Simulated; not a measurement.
# GeNH3, a composed functional: a self-consistent calculation at fixed positions

Program: an electronic-structure code (development build), plane waves with its own PAW datasets. The system is an isolated atom, molecule or cluster in a periodic box.

## Input

Lengths are in Å, energies in eV and positions fractional. Keys for the starting density, mixing and convergence are left out.

```yaml
crystal:
  lattice:
    - [13.034401, 0.0, 0.0]
    - [0.0, 11.525952, 0.0]
    - [0.0, 0.0, 11.946874]
  atoms:
    - { symbol: Ge, position: [0.521394568, 0.454544616, 0.501676272], spin: 1.0 }
    - { symbol: "N", position: [0.45021279, 0.555539483, 0.400253962], spin: 1.0 }
    - { symbol: H, position: [0.446148002, 0.43062353, 0.599746038], spin: 0.0 }
    - { symbol: H, position: [0.614644523, 0.507374139, 0.532626648], spin: 0.0 }
    - { symbol: H, position: [0.385355477, 0.56937647, 0.421224322], spin: 0.0 }
kpoints:
  mp_grid: { grid: [1, 1, 1], shift: [0.0, 0.0, 0.0] }
magnetization:
  spin_polarized: true
scf:
  occupations: { method: fermi_dirac, width: 0.0962 }
hamiltonian:
  pseudopotentials: { kind: paw }
  xc: { exchange: r2scan, correlation: pbe }
basis:
  ecutwfc: 500
```

## Result

- Free energy: -4731.4383 eV per cell, -946.2877 eV per atom (its zero depends on the PAW datasets)
- Energy extrapolated to zero smearing: -4731.4383 eV per cell
- Valence electrons: 22
- k-points at the start of the run: 1
- Spin: collinear
- Total spin moment of the cell: about 0.0 μB

Electrons near each atom are the smooth valence density's integral over a sphere (radii in Å: Ge 1.40, N 1.02, H 0.66). The spheres may overlap, only waves up to 11 Å⁻¹ are summed, and the values aren't ionic charges. The spin moments are the program's own, from other spheres that don't overlap.

| Atom | Electrons | Spin moment, μB |
|---|---|---|
| Ge 1 | 13.41 | -0.03 |
| N 2 | 4.98 | 0.13 |
| H 3 | 0.68 | -0.02 |
| H 4 | 0.76 | -0.01 |
| H 5 | 1.23 | 0.00 |

Long-wave Fourier components of the smooth valence density, as its integral over the cell times exp(-iG·r), in electrons:

| h k l | d, Å | Re | Im |
|---|---|---|---|
| 1 0 0 | 13.034 | -20.6 | -0.03 |
| 0 0 1 | 11.947 | -20.0 | -2.55 |
| 0 1 0 | 11.526 | -20.3 | -2.00 |
| 1 0 1 | 8.807 | 17.7 | 1.95 |
| 1 0 -1 | 8.807 | 19.9 | -2.73 |
| 1 1 0 | 8.634 | 20.1 | 2.00 |
| 1 -1 0 | 8.634 | 18.0 | -2.14 |
| 0 1 1 | 8.295 | 20.0 | 4.56 |
| 0 1 -1 | 8.295 | 17.0 | -0.03 |
| 1 1 1 | 6.998 | -18.7 | -4.45 |
| 1 1 -1 | 6.998 | -18.0 | 0.74 |
| 1 -1 1 | 6.998 | -14.1 | 1.13 |
| 1 -1 -1 | 6.998 | -18.9 | 4.38 |
| 2 0 0 | 6.517 | 17.1 | -0.03 |

This state isn't known to be the ground state.
